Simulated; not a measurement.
# Ag6Sb2S6, PBE: a self-consistent calculation at fixed positions

Program: an electronic-structure code (development build), plane waves with its own PAW datasets. The cell is strained, with displaced atoms. It was generated, and needn't be a real material.

## Input

Lengths are in Å, energies in eV and positions fractional. Keys for the starting density, mixing and convergence are left out.

```yaml
crystal:
  lattice:
    - [5.330234, 3.204181, 2.777786]
    - [-5.278323, 3.014882, 2.886756]
    - [-0.137983, -6.300483, 2.921532]
  atoms:
    - { symbol: Ag, position: [0.493173, 0.292544, 0.933222] }
    - { symbol: Ag, position: [0.938833, 0.497569, 0.264276] }
    - { symbol: Ag, position: [0.290956, 0.920839, 0.493016] }
    - { symbol: Ag, position: [0.441956, 0.815412, 0.97223] }
    - { symbol: Ag, position: [0.757286, 0.962342, 0.43959] }
    - { symbol: Ag, position: [0.980605, 0.382064, 0.793733] }
    - { symbol: Sb, position: [0.00961, 0.019634, 0.003918] }
    - { symbol: Sb, position: [0.514429, 0.513525, 0.515] }
    - { symbol: S, position: [0.549226, 0.234482, 0.229946] }
    - { symbol: S, position: [0.256108, 0.516686, 0.209996] }
    - { symbol: S, position: [0.250846, 0.287805, 0.552658] }
    - { symbol: S, position: [0.741395, 0.717069, 0.048234] }
    - { symbol: S, position: [0.739273, 0.060324, 0.714236] }
    - { symbol: S, position: [0.115853, 0.749999, 0.746645] }
kpoints:
  mp_grid: { grid: [3, 3, 3], shift: [0.5, 0.5, 0.5] }
magnetization:
  spin_polarized: false
scf:
  occupations: { method: fermi_dirac }
  lower_state_search: "off"
hamiltonian:
  pseudopotentials: { kind: paw }
  xc: pbe
basis:
  ecutwfc: 420
```

## Result

- Free energy: -63921.3520 eV per cell, -4565.8109 eV per atom (its zero depends on the PAW datasets)
- Energy extrapolated to zero smearing: -63921.3501 eV per cell
- Valence electrons: 180
- k-points at the start of the run: 14
- Spin: not polarised

Electrons near each atom are the smooth valence density's integral over a sphere (radii in Å: Ag 1.40, Sb 1.40, S 1.32). The spheres may overlap, only waves up to 11 Å⁻¹ are summed, and the values aren't ionic charges.

| Atom | Electrons |
|---|---|
| Ag 1 | 18.23 |
| Ag 2 | 18.10 |
| Ag 3 | 17.94 |
| Ag 4 | 18.33 |
| Ag 5 | 18.45 |
| Ag 6 | 18.14 |
| Sb 7 | 12.99 |
| Sb 8 | 13.32 |
| S 9 | 5.55 |
| S 10 | 5.49 |
| S 11 | 5.53 |
| S 12 | 5.44 |
| S 13 | 6.15 |
| S 14 | 5.43 |

Long-wave Fourier components of the smooth valence density, as its integral over the cell times exp(-iG·r), in electrons:

| h k l | d, Å | Re | Im |
|---|---|---|---|
| 0 0 1 | 6.399 | 3.37 | 3.37 |
| 0 1 0 | 6.270 | 2.09 | -2.21 |
| 1 0 0 | 6.249 | -5.64 | 0.71 |
| 1 0 -1 | 5.481 | -9.28 | 1.82 |
| 0 1 -1 | 5.316 | -17.9 | -12.4 |
| 1 -1 0 | 5.301 | -15.7 | 5.60 |
| 1 -1 -1 | 4.162 | 4.16 | -2.56 |
| 1 1 -1 | 4.092 | -7.19 | -14.0 |
| 1 -1 1 | 4.007 | -7.25 | -3.29 |
| 0 1 1 | 3.942 | 4.58 | -4.87 |
| 1 1 0 | 3.878 | -1.40 | -7.42 |
| 1 0 1 | 3.870 | 7.36 | -4.35 |
| 1 0 -2 | 3.337 | -39.1 | -10.2 |
| 2 0 -1 | 3.273 | 42.3 | -11.5 |

This state isn't known to be the ground state.
